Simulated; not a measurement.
# Pb2Bi2Sb2Mg2Cu2, r2SCAN: a self-consistent calculation at fixed positions

Program: an electronic-structure code (development build), plane waves with its own PAW datasets. The cell is a stack of two films. It was generated, and needn't be a real material.

## Input

Lengths are in Å, energies in eV and positions fractional. Keys for the starting density, mixing and convergence are left out.

```yaml
crystal:
  lattice:
    - [4.421689, 0.00066, -0.001358]
    - [-2.210273, 3.833936, 6.0e-05]
    - [-0.004608, -0.002426, 15.026286]
  atoms:
    - { symbol: Pb, position: [0.855139, 0.146592, 0.078685] }
    - { symbol: Pb, position: [0.167909, 0.865312, 0.318685] }
    - { symbol: Bi, position: [0.56531, 0.576253, 0.181475] }
    - { symbol: Bi, position: [0.826261, 0.189394, 0.451763] }
    - { symbol: Sb, position: [0.442695, 0.675778, 0.691831] }
    - { symbol: Sb, position: [0.030046, 0.970463, 0.902345] }
    - { symbol: Mg, position: [0.097119, 0.01227, 0.570772] }
    - { symbol: Mg, position: [0.685341, 0.206265, 0.798593] }
    - { symbol: Cu, position: [0.092195, 0.985761, 0.723671], spin: 1.0 }
    - { symbol: Cu, position: [0.750017, 0.243578, 0.949474], spin: 1.0 }
kpoints:
  mp_grid: { grid: [5, 5, 2], shift: [0.0, 0.0, 0.0] }
magnetization:
  spin_polarized: true
scf:
  occupations: { method: gaussian, width: 0.1357 }
hamiltonian:
  pseudopotentials: { kind: paw }
  xc: r2scan
basis:
  ecutwfc: 500
```

## Result

- Free energy: -78773.6910 eV per cell, -7877.3691 eV per atom (its zero depends on the PAW datasets)
- Energy extrapolated to zero smearing: -78773.6737 eV per cell
- Valence electrons: 146
- k-points at the start of the run: 26
- Spin: collinear, with every site's spin moment under 0.01 μB

Electrons near each atom are the smooth valence density's integral over a sphere (radii in Å: Pb 1.40, Bi 1.40, Sb 1.40, Mg 1.40, Cu 1.40). The spheres may overlap, only waves up to 11 Å⁻¹ are summed, and the values aren't ionic charges.

| Atom | Electrons |
|---|---|
| Pb 1 | 12.46 |
| Pb 2 | 11.94 |
| Bi 3 | 12.96 |
| Bi 4 | 12.94 |
| Sb 5 | 13.32 |
| Sb 6 | 13.33 |
| Mg 7 | 9.06 |
| Mg 8 | 9.26 |
| Cu 9 | 18.89 |
| Cu 10 | 19.38 |

Long-wave Fourier components of the smooth valence density, as its integral over the cell times exp(-iG·r), in electrons:

| h k l | d, Å | Re | Im |
|---|---|---|---|
| 0 0 1 | 15.026 | 14.0 | 23.6 |
| 0 0 2 | 7.513 | -8.74 | 3.31 |
| 0 0 3 | 5.009 | 9.91 | -5.72 |
| 0 1 0 | 3.834 | 38.8 | -16.3 |
| 1 0 0 | 3.831 | 22.9 | 16.2 |
| 1 -1 0 | 3.830 | 4.52 | 0.96 |
| 0 0 4 | 3.757 | 8.20 | 28.6 |
| 0 1 -1 | 3.716 | -8.13 | -38.8 |
| 0 1 1 | 3.715 | 2.18 | 3.85 |
| 1 0 -1 | 3.713 | -7.53 | 15.6 |
| 1 -1 -1 | 3.712 | -12.5 | -3.26 |
| 1 0 1 | 3.712 | 3.75 | 35.0 |
| 1 -1 1 | 3.711 | -4.97 | 9.55 |
| 0 1 -2 | 3.416 | -12.3 | -42.3 |

This state isn't known to be the ground state.
